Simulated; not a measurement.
# Nb2Ag4S8Na2, PBE: a self-consistent calculation at fixed positions

Program: an electronic-structure code (development build), plane waves with its own PAW datasets. The cell is a known structure type with other elements put in, then strained and with its atoms displaced. It was generated, and needn't be a real material.

## Input

Lengths are in Å, energies in eV and positions fractional. Keys for the starting density, mixing and convergence are left out.

```yaml
crystal:
  lattice:
    - [-7.493741, 0.017422, 0.026347]
    - [-0.019644, 0.011711, 5.574665]
    - [-0.031362, 9.244916, 2.806751]
  atoms:
    - { symbol: Nb, position: [0.743036, 0.836824, 0.795286] }
    - { symbol: Nb, position: [0.24734, 0.643292, 0.227756] }
    - { symbol: Ag, position: [0.732738, 0.377086, 0.769468] }
    - { symbol: Ag, position: [0.258513, 0.153312, 0.214819] }
    - { symbol: Ag, position: [0.490764, 0.716813, 0.00874] }
    - { symbol: Ag, position: [0.001508, 0.716456, 0.992677] }
    - { symbol: S, position: [0.745854, 0.011147, 0.972899] }
    - { symbol: S, position: [0.256745, 0.01399, 0.998474] }
    - { symbol: S, position: [0.506314, 0.626192, 0.779229] }
    - { symbol: S, position: [0.484776, 0.397252, 0.212854] }
    - { symbol: S, position: [0.99784, 0.615225, 0.774558] }
    - { symbol: S, position: [0.98407, 0.407775, 0.21983] }
    - { symbol: S, position: [0.743362, 0.205532, 0.58679] }
    - { symbol: S, position: [0.250971, 0.78724, 0.411722] }
    - { symbol: Na, position: [0.73964, 0.8232, 0.376275] }
    - { symbol: Na, position: [0.22258, 0.201097, 0.626291] }
kpoints:
  mp_grid: { grid: [3, 4, 2], shift: [0.5, 0.0, 0.0] }
magnetization:
  spin_polarized: false
scf:
  occupations: { method: fermi_dirac }
  lower_state_search: "off"
hamiltonian:
  pseudopotentials: { kind: paw }
  xc: pbe
basis:
  ecutwfc: 420
```

## Result

- Free energy: -49662.4163 eV per cell, -3103.9010 eV per atom (its zero depends on the PAW datasets)
- Energy extrapolated to zero smearing: -49662.4161 eV per cell
- Valence electrons: 168
- k-points at the start of the run: 14
- Spin: not polarised

Electrons near each atom are the smooth valence density's integral over a sphere (radii in Å: Nb 1.40, Ag 1.40, S 1.32, Na 1.40). The spheres may overlap, only waves up to 11 Å⁻¹ are summed, and the values aren't ionic charges.

| Atom | Electrons |
|---|---|
| Nb 1 | 12.01 |
| Nb 2 | 11.80 |
| Ag 3 | 18.68 |
| Ag 4 | 18.55 |
| Ag 5 | 18.53 |
| Ag 6 | 18.40 |
| S 7 | 5.64 |
| S 8 | 5.41 |
| S 9 | 5.74 |
| S 10 | 5.77 |
| S 11 | 5.53 |
| S 12 | 5.41 |
| S 13 | 5.44 |
| S 14 | 5.57 |
| Na 15 | 8.04 |
| Na 16 | 8.05 |

Long-wave Fourier components of the smooth valence density, as its integral over the cell times exp(-iG·r), in electrons:

| h k l | d, Å | Re | Im |
|---|---|---|---|
| 0 0 1 | 9.239 | 41.0 | 0.94 |
| 1 0 0 | 7.494 | -2.81 | -0.81 |
| 1 0 1 | 5.833 | -50.3 | -0.22 |
| 1 0 -1 | 5.807 | 47.2 | -2.92 |
| 0 1 1 | 5.343 | -4.04 | 22.4 |
| 0 1 0 | 5.331 | -7.29 | 23.9 |
| 0 0 2 | 4.620 | -18.9 | 0.17 |
| 1 1 1 | 4.367 | 5.56 | 8.61 |
| 1 1 0 | 4.355 | -7.50 | -7.72 |
| 1 -1 -1 | 4.334 | -7.56 | 2.84 |
| 1 -1 0 | 4.333 | 7.21 | -8.04 |
| 0 1 2 | 4.142 | -10.8 | 36.8 |
| 0 1 -1 | 4.125 | -7.13 | 36.4 |
| 1 0 2 | 3.941 | -23.9 | 0.17 |

This state isn't known to be the ground state.
